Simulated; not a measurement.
# CaF6Ti, r2SCAN +U: a self-consistent calculation at fixed positions

Program: an electronic-structure code (development build), plane waves with its own PAW datasets. The cell matches entry 1533036 of the Crystallography Open Database, at 0.963 times its volume per atom.

## Input

Lengths are in Å, energies in eV and positions fractional. Keys for the starting density, mixing and convergence are left out.

```yaml
crystal:
  lattice:
    - [2.84965911, 1.6452473, 4.65347209]
    - [-2.84965911, 1.6452473, 4.65347209]
    - [0.0, -3.29050448, 4.65347209]
  atoms:
    - { symbol: Ca, position: [0.5, 0.5, 0.5] }
    - { symbol: F, position: [0.234, 0.724, 0.234] }
    - { symbol: F, position: [0.234, 0.234, 0.724] }
    - { symbol: F, position: [0.724, 0.234, 0.234] }
    - { symbol: F, position: [0.766, 0.276, 0.766] }
    - { symbol: F, position: [0.276, 0.766, 0.766] }
    - { symbol: F, position: [0.766, 0.766, 0.276] }
    - { symbol: Ti, position: [0.0, 0.0, 0.0] }
kpoints:
  mp_grid: { grid: [4, 4, 4], shift: [0.0, 0.0, 0.0] }
magnetization:
  spin_polarized: false
scf:
  occupations: { method: cold, width: 0.0336 }
hamiltonian:
  pseudopotentials: { kind: paw }
  xc: r2scan
  hubbard:
    projectors: all-electron-ortho-atomic
    sites: [{ species: Ti, l: d, u: 3.09, j: 0.88 }]
basis:
  ecutwfc: 500
```

## Result

- Free energy: -9195.7555 eV per cell, -1149.4694 eV per atom (its zero depends on the PAW datasets)
- Energy extrapolated to zero smearing: -9195.7555 eV per cell
- Valence electrons: 64
- k-points at the start of the run: 13
- Spin: not polarised

Electrons near each atom are the smooth valence density's integral over a sphere (radii in Å: Ca 1.40, F 0.96, Ti 1.40). The spheres may overlap, only waves up to 11 Å⁻¹ are summed, and the values aren't ionic charges.

| Atom | Electrons |
|---|---|
| Ca 1 | 8.80 |
| F 2 | 6.77 |
| F 3 | 6.77 |
| F 4 | 6.77 |
| F 5 | 6.77 |
| F 6 | 6.77 |
| F 7 | 6.77 |
| Ti 8 | 11.93 |

Eigenvalues of the Hubbard occupation matrices (for one spin):

- Ti 8 3d: 0.14 0.14 0.14 0.25 0.25

Long-wave Fourier components of the smooth valence density, as the integral over the cell of the density times exp(-iG·r), in electrons:

| h k l | d, Å | Re | Im |
|---|---|---|---|
| 1 0 0 | 4.654 | 2.04 | 0.00 |
| 0 0 1 | 4.654 | 2.04 | 0.00 |
| 0 1 0 | 4.654 | 2.04 | 0.00 |
| 1 1 1 | 4.654 | 15.4 | 0.00 |
| 1 1 0 | 4.030 | 27.0 | 0.00 |
| 0 1 1 | 4.030 | 27.0 | 0.00 |
| 1 0 1 | 4.030 | 27.0 | 0.00 |
| 0 1 -1 | 2.850 | 1.37 | 0.00 |
| 1 0 -1 | 2.850 | 1.37 | 0.00 |
| 1 -1 0 | 2.850 | 1.37 | 0.00 |
| 1 1 2 | 2.850 | 2.24 | 0.00 |
| 1 2 1 | 2.850 | 2.24 | 0.00 |
| 2 1 1 | 2.850 | 2.24 | 0.00 |
| 1 1 -1 | 2.430 | -2.32 | 0.00 |

This state isn't known to be the ground state.
